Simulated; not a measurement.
# Er4O5FBe2, PBE: a self-consistent calculation at fixed positions

Program: an electronic-structure code (development build), plane waves with its own PAW datasets. The cell is a crystal's, with a point defect. It was generated, and needn't be a real material.

## Input

Lengths are in Å, energies in eV and positions fractional. Keys for the starting density, mixing and convergence are left out.

```yaml
crystal:
  lattice:
    - [2.870878, 4.896977, 0.066472]
    - [3.016907, -4.984438, -0.1231]
    - [2.307635, -0.138508, -5.32083]
  atoms:
    - { symbol: Er, position: [0.713877, 0.241592, 0.722288] }
    - { symbol: Er, position: [0.328986, 0.759995, 0.26761] }
    - { symbol: O, position: [0.46867, 0.002686, 0.488613] }
    - { symbol: F, position: [0.047282, 0.521901, 0.986326] }
    - { symbol: Be, position: [0.049261, 0.891576, 0.794436] }
    - { symbol: Be, position: [0.913278, 0.068778, 0.269611] }
    - { symbol: O, position: [0.850685, 0.633549, 0.569282] }
    - { symbol: O, position: [0.297755, 0.142363, 0.990879] }
    - { symbol: O, position: [0.174298, 0.340513, 0.440557] }
    - { symbol: O, position: [0.716338, 0.863057, 0.034445] }
    - { symbol: Er, position: [0.408762, 0.63245, 0.767858] }
    - { symbol: Er, position: [0.605088, 0.433274, 0.257497] }
kpoints:
  mp_grid: { grid: [4, 4, 4], shift: [0.5, 0.0, 0.5] }
magnetization:
  spin_polarized: false
scf:
  occupations: { method: fermi_dirac }
  lower_state_search: "off"
hamiltonian:
  pseudopotentials: { kind: paw }
  xc: pbe
basis:
  ecutwfc: 420
```

## Result

- Free energy: -52181.9225 eV per cell, -4348.4935 eV per atom (its zero depends on the PAW datasets)
- Energy extrapolated to zero smearing: -52180.9757 eV per cell
- Valence electrons: 129
- k-points at the start of the run: 32
- Spin: not polarised

Electrons near each atom are the smooth valence density's integral over a sphere (radii in Å: Er 1.40, O 0.95, F 0.96, Be 1.31). The spheres may overlap, only waves up to 11 Å⁻¹ are summed, and the values aren't ionic charges.

| Atom | Electrons |
|---|---|
| Er 1 | 20.59 |
| Er 2 | 20.64 |
| O 3 | 5.75 |
| F 4 | 6.80 |
| Be 5 | 1.36 |
| Be 6 | 1.32 |
| O 7 | 5.69 |
| O 8 | 5.57 |
| O 9 | 5.67 |
| O 10 | 5.70 |
| Er 11 | 20.53 |
| Er 12 | 20.34 |

Long-wave Fourier components of the smooth valence density, as its integral over the cell times exp(-iG·r), in electrons:

| h k l | d, Å | Re | Im |
|---|---|---|---|
| 0 0 1 | 5.295 | -2.38 | -0.73 |
| 1 -1 0 | 4.936 | -23.3 | 5.55 |
| 0 1 0 | 4.746 | -25.3 | 6.41 |
| 1 0 0 | 4.700 | -36.8 | -0.01 |
| 0 1 1 | 4.470 | 12.0 | 6.52 |
| 1 0 1 | 4.308 | -9.25 | 1.83 |
| 1 -1 -1 | 3.682 | 21.1 | 11.4 |
| 1 -1 1 | 3.543 | -8.99 | -3.15 |
| 1 0 -1 | 3.043 | 15.0 | -7.11 |
| 0 1 -1 | 3.015 | -9.69 | 1.90 |
| 1 1 1 | 2.925 | -13.8 | 4.99 |
| 1 -2 0 | 2.822 | 16.1 | 2.92 |
| 0 1 2 | 2.805 | 17.6 | -8.92 |
| 2 -1 0 | 2.793 | 24.1 | -0.98 |

This state isn't known to be the ground state.
